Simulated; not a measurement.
# La2MnGa4, PBE with spin-orbit coupling: a self-consistent calculation at fixed positions

Program: an electronic-structure code (development build), plane waves with its own PAW datasets. The cell is a known structure type with other elements put in, at an estimated volume. It was generated, and needn't be a real material.

## Input

Lengths are in Å, energies in eV and positions fractional. Keys for the starting density, mixing and convergence are left out.

```yaml
crystal:
  lattice:
    - [0.0, 4.505936, 0.0]
    - [4.505936, 0.0, 0.0]
    - [2.252968, 2.252968, -7.011703]
  atoms:
    - { symbol: La, position: [0.351, 0.351, 0.298] }
    - { symbol: La, position: [0.649, 0.649, 0.702] }
    - { symbol: Mn, position: [0.0, 0.0, 0.0], spin: 4.5, spin_axis: [0.29253, 0.29253, -0.91041] }
    - { symbol: Ga, position: [0.5, 0.0, 0.0] }
    - { symbol: Ga, position: [0.0, 0.5, 0.0] }
    - { symbol: Ga, position: [0.75, 0.25, 0.5] }
    - { symbol: Ga, position: [0.25, 0.75, 0.5] }
kpoints:
  mp_grid: { grid: [4, 4, 3], shift: [0.0, 0.0, 0.5] }
magnetization:
  noncollinear: true
  spin_orbit: true
scf:
  occupations: { method: fermi_dirac }
hamiltonian:
  pseudopotentials: { kind: paw_fr }
  xc: pbe
basis:
  ecutwfc: 420
```

## Result

- Free energy: -31539.7168 eV per cell, -4505.6738 eV per atom (its zero depends on the PAW datasets)
- Energy extrapolated to zero smearing: -31539.6474 eV per cell
- Valence electrons: 89
- k-points at the start of the run: 17
- Spin: spinor wavefunctions
- Total spin moment of the cell: about (-0.9, -0.9, -2.5) μB

Electrons near each atom are the smooth valence density's integral over a sphere (radii in Å: La 1.40, Mn 1.40, Ga 1.40). The spheres may overlap, only waves up to 11 Å⁻¹ are summed, and the values aren't ionic charges. The spin moments are the program's own, under a smooth weight round each atom that overlaps its neighbours', so an atom can show some of a neighbour's spin and they needn't add up to the total.

| Atom | Electrons | Spin moment (x, y, z), μB |
|---|---|---|
| La 1 | 8.64 | 0.00, 0.00, -0.01 |
| La 2 | 8.64 | 0.00, 0.00, -0.01 |
| Mn 3 | 14.75 | -0.81, -0.81, -2.27 |
| Ga 4 | 12.42 | 0.00, 0.00, 0.01 |
| Ga 5 | 12.42 | 0.00, 0.00, 0.01 |
| Ga 6 | 12.36 | -0.01, -0.01, -0.03 |
| Ga 7 | 12.36 | -0.01, -0.01, -0.03 |

Long-wave Fourier components of the smooth valence density, as its integral over the cell times exp(-iG·r), in electrons:

| h k l | d, Å | Re | Im |
|---|---|---|---|
| 0 0 1 | 7.012 | 8.54 | 0.00 |
| 0 1 0 | 4.290 | 4.76 | 0.00 |
| 0 1 1 | 4.290 | 4.76 | 0.00 |
| 1 0 0 | 4.290 | 4.76 | 0.00 |
| 1 0 1 | 4.290 | 4.76 | 0.00 |
| 0 0 2 | 3.506 | 42.4 | 0.00 |
| 0 1 2 | 3.244 | 19.5 | 0.00 |
| 0 1 -1 | 3.244 | 19.5 | 0.00 |
| 1 0 2 | 3.244 | 19.5 | 0.00 |
| 1 0 -1 | 3.244 | 19.5 | 0.00 |
| 1 1 1 | 3.186 | -17.9 | 0.00 |
| 1 -1 0 | 3.186 | -17.9 | 0.00 |
| 1 1 0 | 2.901 | 7.84 | 0.00 |
| 1 1 2 | 2.901 | 7.84 | 0.00 |

This state isn't known to be the ground state.
